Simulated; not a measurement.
# H7B4Si4, r2SCAN: a self-consistent calculation at fixed positions

Program: an electronic-structure code (development build), plane waves with its own PAW datasets. The cell is a known structure type with other elements put in, at an estimated volume. It was generated, and needn't be a real material.

## Input

Lengths are in Å, energies in eV and positions fractional. Keys for the starting density, mixing and convergence are left out.

```yaml
crystal:
  lattice:
    - [0.0, 2.982995, 0.0]
    - [2.925034, 0.0, 0.0]
    - [1.462517, 1.491497, -14.959024]
  atoms:
    - { symbol: H, position: [0.64725, 0.64725, 0.7055] }
    - { symbol: H, position: [0.35275, 0.35275, 0.2945] }
    - { symbol: B, position: [0.55782, 0.55782, 0.88436] }
    - { symbol: B, position: [0.44218, 0.44218, 0.11564] }
    - { symbol: H, position: [0.21445, 0.21445, 0.5711] }
    - { symbol: H, position: [0.78555, 0.78555, 0.4289] }
    - { symbol: B, position: [0.52855, 0.02855, 0.9429] }
    - { symbol: B, position: [0.47145, 0.97145, 0.0571] }
    - { symbol: Si, position: [0.14722, 0.14722, 0.70556] }
    - { symbol: Si, position: [0.85278, 0.85278, 0.29444] }
    - { symbol: H, position: [0.08165, 0.08165, 0.8367] }
    - { symbol: H, position: [0.91835, 0.91835, 0.1633] }
    - { symbol: H, position: [0.0, 0.5, 0.0] }
    - { symbol: Si, position: [0.71519, 0.71519, 0.56962] }
    - { symbol: Si, position: [0.28481, 0.28481, 0.43038] }
kpoints:
  mp_grid: { grid: [6, 6, 2], shift: [0.0, 0.5, 0.0] }
magnetization:
  spin_polarized: false
scf:
  occupations: { method: fermi_dirac }
  lower_state_search: "off"
hamiltonian:
  pseudopotentials: { kind: paw }
  xc: r2scan
basis:
  ecutwfc: 500
```

## Result

- Free energy: -3276.2701 eV per cell, -218.4180 eV per atom (its zero depends on the PAW datasets)
- Energy extrapolated to zero smearing: -3276.1933 eV per cell
- Valence electrons: 35
- k-points at the start of the run: 36
- Spin: not polarised

Electrons near each atom are the smooth valence density's integral over a sphere (radii in Å: H 0.66, B 1.15, Si 1.40). The spheres may overlap, only waves up to 11 Å⁻¹ are summed, and the values aren't ionic charges.

| Atom | Electrons |
|---|---|
| H 1 | 0.60 |
| H 2 | 0.60 |
| B 3 | 2.69 |
| B 4 | 2.69 |
| H 5 | 0.62 |
| H 6 | 0.62 |
| B 7 | 3.11 |
| B 8 | 3.11 |
| Si 9 | 3.14 |
| Si 10 | 3.14 |
| H 11 | 0.53 |
| H 12 | 0.53 |
| H 13 | 0.46 |
| Si 14 | 3.21 |
| Si 15 | 3.21 |

Long-wave Fourier components of the smooth valence density, as its integral over the cell times exp(-iG·r), in electrons:

| h k l | d, Å | Re | Im |
|---|---|---|---|
| 0 0 1 | 14.959 | 0.52 | 0.00 |
| 0 0 2 | 7.479 | 2.94 | 0.00 |
| 0 0 3 | 4.986 | 2.05 | 0.00 |
| 0 0 4 | 3.740 | -1.85 | 0.00 |
| 0 0 5 | 2.992 | -3.16 | 0.00 |
| 1 0 0 | 2.968 | -3.33 | 0.00 |
| 1 0 1 | 2.968 | -3.33 | 0.00 |
| 0 1 0 | 2.911 | 1.07 | 0.00 |
| 0 1 1 | 2.911 | 1.07 | 0.00 |
| 1 0 2 | 2.858 | -3.11 | 0.00 |
| 1 0 -1 | 2.858 | -3.10 | 0.00 |
| 0 1 2 | 2.807 | 0.32 | 0.00 |
| 0 1 -1 | 2.807 | 0.32 | 0.00 |
| 1 0 -2 | 2.670 | -1.64 | 0.00 |

This state isn't known to be the ground state.
